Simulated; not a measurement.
# C6Sc2Al6, PBE: a self-consistent calculation at fixed positions

Program: an electronic-structure code (development build), plane waves with its own PAW datasets. The cell is strained, with displaced atoms. It was generated, and needn't be a real material.

## Input

Lengths are in Å, energies in eV and positions fractional. Keys for the starting density, mixing and convergence are left out.

```yaml
crystal:
  lattice:
    - [3.244742, -0.002196, 0.005229]
    - [-1.624273, 2.819769, -0.000546]
    - [0.026144, 0.01194, 16.327381]
  atoms:
    - { symbol: C, position: [0.316629, 0.654963, 0.249973] }
    - { symbol: C, position: [0.652519, 0.330071, 0.747393] }
    - { symbol: C, position: [0.317661, 0.650576, 0.588708] }
    - { symbol: C, position: [0.668186, 0.334465, 0.088751] }
    - { symbol: C, position: [0.31927, 0.654937, 0.9098] }
    - { symbol: C, position: [0.663689, 0.332156, 0.411204] }
    - { symbol: Sc, position: [0.014702, 0.012456, 0.002426] }
    - { symbol: Sc, position: [0.009984, 0.00358, 0.50077] }
    - { symbol: Al, position: [0.334892, 0.674165, 0.126635] }
    - { symbol: Al, position: [0.654754, 0.324441, 0.629903] }
    - { symbol: Al, position: [0.342413, 0.681076, 0.369305] }
    - { symbol: Al, position: [0.658464, 0.32835, 0.869862] }
    - { symbol: Al, position: [0.319527, 0.658207, 0.751184] }
    - { symbol: Al, position: [0.673772, 0.330487, 0.249359] }
kpoints:
  mp_grid: { grid: [6, 6, 2], shift: [0.5, 0.0, 0.0] }
magnetization:
  spin_polarized: false
scf:
  occupations: { method: fermi_dirac }
  lower_state_search: "off"
hamiltonian:
  pseudopotentials: { kind: paw }
  xc: pbe
basis:
  ecutwfc: 420
```

## Result

- Free energy: -9006.0678 eV per cell, -643.2906 eV per atom (its zero depends on the PAW datasets)
- Energy extrapolated to zero smearing: -9006.0582 eV per cell
- Valence electrons: 64
- k-points at the start of the run: 36
- Spin: not polarised

Electrons near each atom are the smooth valence density's integral over a sphere (radii in Å: C 1.06, Sc 1.40, Al 1.40). The spheres may overlap, only waves up to 11 Å⁻¹ are summed, and the values aren't ionic charges.

| Atom | Electrons |
|---|---|
| C 1 | 4.32 |
| C 2 | 4.33 |
| C 3 | 4.01 |
| C 4 | 4.04 |
| C 5 | 3.99 |
| C 6 | 3.99 |
| Sc 7 | 9.96 |
| Sc 8 | 9.94 |
| Al 9 | 3.25 |
| Al 10 | 3.29 |
| Al 11 | 3.23 |
| Al 12 | 3.21 |
| Al 13 | 3.37 |
| Al 14 | 3.37 |

Long-wave Fourier components of the smooth valence density, as its integral over the cell times exp(-iG·r), in electrons:

| h k l | d, Å | Re | Im |
|---|---|---|---|
| 0 0 1 | 16.327 | -0.01 | -0.05 |
| 0 0 2 | 8.164 | 13.7 | -0.47 |
| 0 0 3 | 5.442 | 0.10 | -0.34 |
| 0 0 4 | 4.082 | 12.0 | -0.63 |
| 0 0 5 | 3.265 | -0.30 | -0.52 |
| 0 1 0 | 2.819 | 3.24 | -0.98 |
| 1 -1 0 | 2.814 | 3.69 | -0.50 |
| 1 0 0 | 2.811 | 4.05 | -1.42 |
| 0 1 1 | 2.778 | 0.28 | -0.37 |
| 0 1 -1 | 2.777 | -0.26 | -0.15 |
| 1 -1 1 | 2.774 | 0.21 | 0.34 |
| 1 -1 -1 | 2.772 | -0.28 | 0.02 |
| 1 0 1 | 2.771 | 0.00 | -0.43 |
| 1 0 -1 | 2.768 | 0.12 | 0.11 |

This state isn't known to be the ground state.
